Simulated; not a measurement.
# MnRbCl6V2, PBE: a self-consistent calculation at fixed positions

Program: an electronic-structure code (development build), plane waves with its own PAW datasets. The cell is a crystal's, with a point defect. It was generated, and needn't be a real material.

## Input

Lengths are in Å, energies in eV and positions fractional. Keys for the starting density, mixing and convergence are left out.

```yaml
crystal:
  lattice:
    - [6.482461, -0.19902, 0.193895]
    - [-3.413587, 5.863358, -0.094847]
    - [0.164581, 0.002058, 5.84172]
  atoms:
    - { symbol: Mn, position: [0.34499, 0.658282, 0.736399] }
    - { symbol: Rb, position: [0.653341, 0.328166, 0.265917] }
    - { symbol: Cl, position: [0.15193, 0.322594, 0.260204] }
    - { symbol: Cl, position: [0.849993, 0.150892, 0.750573] }
    - { symbol: Cl, position: [0.669384, 0.832442, 0.2467] }
    - { symbol: Cl, position: [0.822941, 0.667293, 0.741675] }
    - { symbol: Cl, position: [0.166314, 0.841758, 0.242071] }
    - { symbol: Cl, position: [0.324109, 0.159933, 0.754936] }
    - { symbol: V, position: [0.9942, 0.997059, 0.997432] }
    - { symbol: V, position: [0.997218, 0.005284, 0.493206] }
kpoints:
  mp_grid: { grid: [4, 3, 3], shift: [0.5, 0.5, 0.5] }
magnetization:
  spin_polarized: false
scf:
  occupations: { method: fermi_dirac }
  lower_state_search: "off"
hamiltonian:
  pseudopotentials: { kind: paw }
  xc: pbe
total_charge: 1
basis:
  ecutwfc: 420
```

## Result

- Free energy: -19479.6645 eV per cell, -1947.9664 eV per atom (its zero depends on the PAW datasets)
- Energy extrapolated to zero smearing: -19479.1809 eV per cell
- Valence electrons: 91
- k-points at the start of the run: 18
- Spin: not polarised

Electrons near each atom are the smooth valence density's integral over a sphere (radii in Å: Mn 1.40, Rb 1.40, Cl 1.28, V 1.40). The spheres may overlap, only waves up to 11 Å⁻¹ are summed, and the values aren't ionic charges.

| Atom | Electrons |
|---|---|
| Mn 1 | 13.59 |
| Rb 2 | 7.45 |
| Cl 3 | 6.28 |
| Cl 4 | 6.32 |
| Cl 5 | 6.30 |
| Cl 6 | 6.22 |
| Cl 7 | 6.26 |
| Cl 8 | 6.29 |
| V 9 | 12.46 |
| V 10 | 12.46 |

Long-wave Fourier components of the smooth valence density, as its integral over the cell times exp(-iG·r), in electrons:

| h k l | d, Å | Re | Im |
|---|---|---|---|
| 0 0 1 | 5.834 | -1.90 | 5.86 |
| 1 -1 0 | 5.789 | 21.7 | 7.30 |
| 0 1 0 | 5.756 | 19.0 | 4.89 |
| 1 0 0 | 5.497 | 17.6 | -4.58 |
| 1 -1 1 | 4.217 | -8.10 | -2.31 |
| 1 0 1 | 4.107 | 7.36 | -3.47 |
| 0 1 1 | 4.104 | -5.94 | -3.63 |
| 0 1 -1 | 4.090 | 8.69 | 4.36 |
| 1 -1 -1 | 4.010 | 8.81 | 0.20 |
| 1 0 -1 | 3.903 | -6.07 | 4.17 |
| 1 -2 0 | 3.391 | 25.7 | -0.68 |
| 2 -1 0 | 3.233 | 24.9 | 1.34 |
| 1 1 0 | 3.215 | 25.0 | -0.78 |
| 1 -2 1 | 2.968 | 0.09 | 5.43 |

This state isn't known to be the ground state.
